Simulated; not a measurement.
# In2Br6, PBEsol: a self-consistent calculation at fixed positions

Program: an electronic-structure code (development build), plane waves with its own PAW datasets. The cell matches entry 1539511 of the Crystallography Open Database, at 1.006 times its volume per atom.

## Input

Lengths are in Å, energies in eV and positions fractional. Keys for the starting density, mixing and convergence are left out.

```yaml
crystal:
  lattice:
    - [6.659049, 0.0, 0.0]
    - [3.329524, -5.831928, 0.0]
    - [2.162638, 0.0, -6.284315]
  atoms:
    - { symbol: In, position: [0.1666, 0.6668, 0.0], spin: 0.125 }
    - { symbol: In, position: [0.8334, 0.3332, 0.0], spin: 0.125 }
    - { symbol: Br, position: [0.2309, 0.0, 0.7538], spin: 0.125 }
    - { symbol: Br, position: [0.7691, 0.0, 0.2462], spin: 0.125 }
    - { symbol: Br, position: [0.928, 0.6508, 0.7579], spin: 0.125 }
    - { symbol: Br, position: [0.4212, 0.6508, 0.2421], spin: 0.125 }
    - { symbol: Br, position: [0.072, 0.3492, 0.2421], spin: 0.125 }
    - { symbol: Br, position: [0.5788, 0.3492, 0.7579], spin: 0.125 }
kpoints:
  mp_grid: { grid: [3, 3, 3], shift: [0.0, 0.5, 0.5] }
magnetization:
  spin_polarized: true
scf:
  occupations: { method: fermi_dirac, width: 0.031 }
hamiltonian:
  pseudopotentials: { kind: paw }
  xc: pbesol
basis:
  ecutwfc: 420
total_charge: 1.0
```

## Result

- Free energy: -27478.9409 eV per cell, -3434.8676 eV per atom (its zero depends on the PAW datasets)
- Energy extrapolated to zero smearing: -27478.9248 eV per cell
- Valence electrons: 67
- k-points at the start of the run: 10
- Spin: collinear
- Total spin moment of the cell: about 0.9 μB

Electrons near each atom are the smooth valence density's integral over a sphere (radii in Å: In 1.40, Br 1.40). The spheres may overlap, only waves up to 11 Å⁻¹ are summed, and the values aren't ionic charges. The spin moments are the program's own, from other spheres that don't overlap.

| Atom | Electrons | Spin moment, μB |
|---|---|---|
| In 1 | 11.37 | 0.00 |
| In 2 | 11.37 | 0.00 |
| Br 3 | 5.97 | 0.12 |
| Br 4 | 5.97 | 0.12 |
| Br 5 | 5.98 | 0.12 |
| Br 6 | 5.98 | 0.12 |
| Br 7 | 5.98 | 0.12 |
| Br 8 | 5.98 | 0.12 |

Long-wave Fourier components of the smooth valence density, as its integral over the cell times exp(-iG·r), in electrons:

| h k l | d, Å | Re | Im |
|---|---|---|---|
| 0 0 1 | 6.284 | 23.5 | 0.00 |
| 0 1 0 | 5.832 | -12.6 | 0.00 |
| 1 0 0 | 5.541 | 12.1 | 0.00 |
| 1 1 0 | 5.541 | 12.1 | 0.00 |
| 1 0 1 | 4.912 | 10.9 | 0.00 |
| 1 1 1 | 4.912 | 10.9 | 0.00 |
| 0 1 1 | 4.275 | -9.72 | 0.00 |
| 0 1 -1 | 4.275 | -9.72 | 0.00 |
| 1 0 -1 | 3.668 | 8.04 | 0.00 |
| 1 1 -1 | 3.668 | 8.04 | 0.00 |
| 1 -1 0 | 3.308 | -15.6 | 0.00 |
| 1 2 0 | 3.308 | -15.6 | 0.00 |
| 2 1 1 | 3.274 | 16.2 | 0.00 |
| 1 -1 1 | 3.158 | 2.63 | 0.00 |

This state isn't known to be the ground state.
